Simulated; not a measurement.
# Li4In2Zr, PBE with spin-orbit coupling: a self-consistent calculation at fixed positions

Program: an electronic-structure code (development build), plane waves with its own PAW datasets. The cell is a known structure type with other elements put in, at an estimated volume. It was generated, and needn't be a real material.

## Input

Lengths are in Å, energies in eV and positions fractional. Keys for the starting density, mixing and convergence are left out.

```yaml
crystal:
  lattice:
    - [5.063858, 0.0, 0.0]
    - [-2.531929, 4.38543, 0.0]
    - [-2.531929, 1.46181, 6.500634]
  atoms:
    - { symbol: Li, position: [0.787, 0.213, 0.361] }
    - { symbol: Li, position: [0.213, 0.787, 0.639] }
    - { symbol: Li, position: [0.927, 0.073, 0.781] }
    - { symbol: Li, position: [0.073, 0.927, 0.219] }
    - { symbol: In, position: [0.635, 0.365, 0.905] }
    - { symbol: In, position: [0.365, 0.635, 0.095] }
    - { symbol: Zr, position: [0.5, 0.5, 0.5] }
kpoints:
  mp_grid: { grid: [4, 4, 3], shift: [0.0, 0.0, 0.0] }
magnetization:
  noncollinear: true
  spin_orbit: true
scf:
  occupations: { method: methfessel_paxton, width: 0.0191 }
hamiltonian:
  pseudopotentials: { kind: paw_fr }
  xc: pbe
basis:
  ecutwfc: 420
```

## Result

- Free energy: -16202.0782 eV per cell, -2314.5826 eV per atom (its zero depends on the PAW datasets)
- Energy extrapolated to zero smearing: -16202.0781 eV per cell
- Valence electrons: 50
- k-points at the start of the run: 17
- Spin: spinor wavefunctions, with every site's spin moment under 0.01 μB

Electrons near each atom are the smooth valence density's integral over a sphere (radii in Å: Li 1.40, In 1.40, Zr 1.40). The spheres may overlap, only waves up to 11 Å⁻¹ are summed, and the values aren't ionic charges.

| Atom | Electrons |
|---|---|
| Li 1 | 2.66 |
| Li 2 | 2.66 |
| Li 3 | 2.58 |
| Li 4 | 2.58 |
| In 5 | 11.55 |
| In 6 | 11.55 |
| Zr 7 | 10.04 |

Long-wave Fourier components of the smooth valence density, as its integral over the cell times exp(-iG·r), in electrons:

| h k l | d, Å | Re | Im |
|---|---|---|---|
| 0 0 1 | 6.501 | 6.26 | 0.00 |
| 0 1 0 | 4.279 | -16.0 | 0.00 |
| 1 0 0 | 4.279 | -16.0 | 0.00 |
| 1 -1 -1 | 4.279 | -16.0 | 0.00 |
| 0 1 1 | 4.000 | 4.15 | 0.00 |
| 1 0 -1 | 4.000 | 4.15 | 0.00 |
| 1 -1 0 | 4.000 | 4.13 | 0.00 |
| 0 1 -1 | 3.260 | -8.11 | 0.00 |
| 1 -1 -2 | 3.260 | -8.11 | 0.00 |
| 1 0 1 | 3.260 | -8.11 | 0.00 |
| 0 0 2 | 3.250 | 7.83 | 0.00 |
| 0 1 2 | 2.914 | 2.00 | 0.00 |
| 1 0 -2 | 2.914 | 2.00 | 0.00 |
| 1 -1 1 | 2.914 | 2.03 | 0.00 |

A later search on this cell and these settings reached a state 1.1 meV per atom lower, so the state above isn't the ground state.
